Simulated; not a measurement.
# H3LiEu, PBE: a self-consistent calculation at fixed positions

Program: an electronic-structure code (development build), plane waves with its own PAW datasets. The cell is disordered. It was generated, and needn't be a real material.

## Input

Lengths are in Å, energies in eV and positions fractional. Keys for the starting density, mixing and convergence are left out.

```yaml
crystal:
  lattice:
    - [4.011642, -0.289545, 0.081063]
    - [0.568164, 4.088481, -0.200044]
    - [-0.172011, 0.113893, 3.604817]
  atoms:
    - { symbol: H, position: [0.341706, 0.871495, 0.320606] }
    - { symbol: H, position: [0.838761, 0.01997, 0.864132] }
    - { symbol: H, position: [0.600512, 0.869954, 0.983695] }
    - { symbol: Li, position: [0.677752, 0.204746, 0.337934] }
    - { symbol: Eu, position: [0.168646, 0.529572, 0.830387] }
kpoints:
  mp_grid: { grid: [5, 5, 5], shift: [0.5, 0.5, 0.0] }
magnetization:
  spin_polarized: false
scf:
  occupations: { method: fermi_dirac }
  lower_state_search: "off"
hamiltonian:
  pseudopotentials: { kind: paw }
  xc: pbe
basis:
  ecutwfc: 420
```

## Result

- Free energy: -9011.3853 eV per cell, -1802.2771 eV per atom (its zero depends on the PAW datasets)
- Energy extrapolated to zero smearing: -9010.9680 eV per cell
- Valence electrons: 23
- k-points at the start of the run: 63
- Spin: not polarised

Electrons near each atom are the smooth valence density's integral over a sphere (radii in Å: H 0.66, Li 1.40, Eu 1.40). The spheres may overlap, only waves up to 11 Å⁻¹ are summed, and the values aren't ionic charges.

| Atom | Electrons |
|---|---|
| H 1 | 0.59 |
| H 2 | 0.62 |
| H 3 | 0.59 |
| Li 4 | 2.81 |
| Eu 5 | 14.79 |

Long-wave Fourier components of the smooth valence density, as its integral over the cell times exp(-iG·r), in electrons:

| h k l | d, Å | Re | Im |
|---|---|---|---|
| 0 1 0 | 4.123 | -9.36 | 1.33 |
| 1 0 0 | 4.013 | 4.25 | -8.01 |
| 0 0 1 | 3.608 | 5.24 | 7.90 |
| 1 1 0 | 2.973 | -1.66 | 9.88 |
| 1 -1 0 | 2.788 | -7.92 | 7.75 |
| 0 1 -1 | 2.745 | -1.47 | 9.77 |
| 1 0 -1 | 2.721 | -4.70 | -8.52 |
| 0 1 1 | 2.686 | -6.13 | -5.92 |
| 1 0 1 | 2.646 | 9.22 | 1.39 |
| 1 1 -1 | 2.337 | 3.85 | 6.17 |
| 1 1 1 | 2.254 | -7.69 | 0.15 |
| 1 -1 -1 | 2.211 | 4.35 | 5.51 |
| 1 -1 1 | 2.201 | -6.38 | 1.57 |
| 0 2 0 | 2.062 | 5.00 | -2.36 |

This state isn't known to be the ground state.
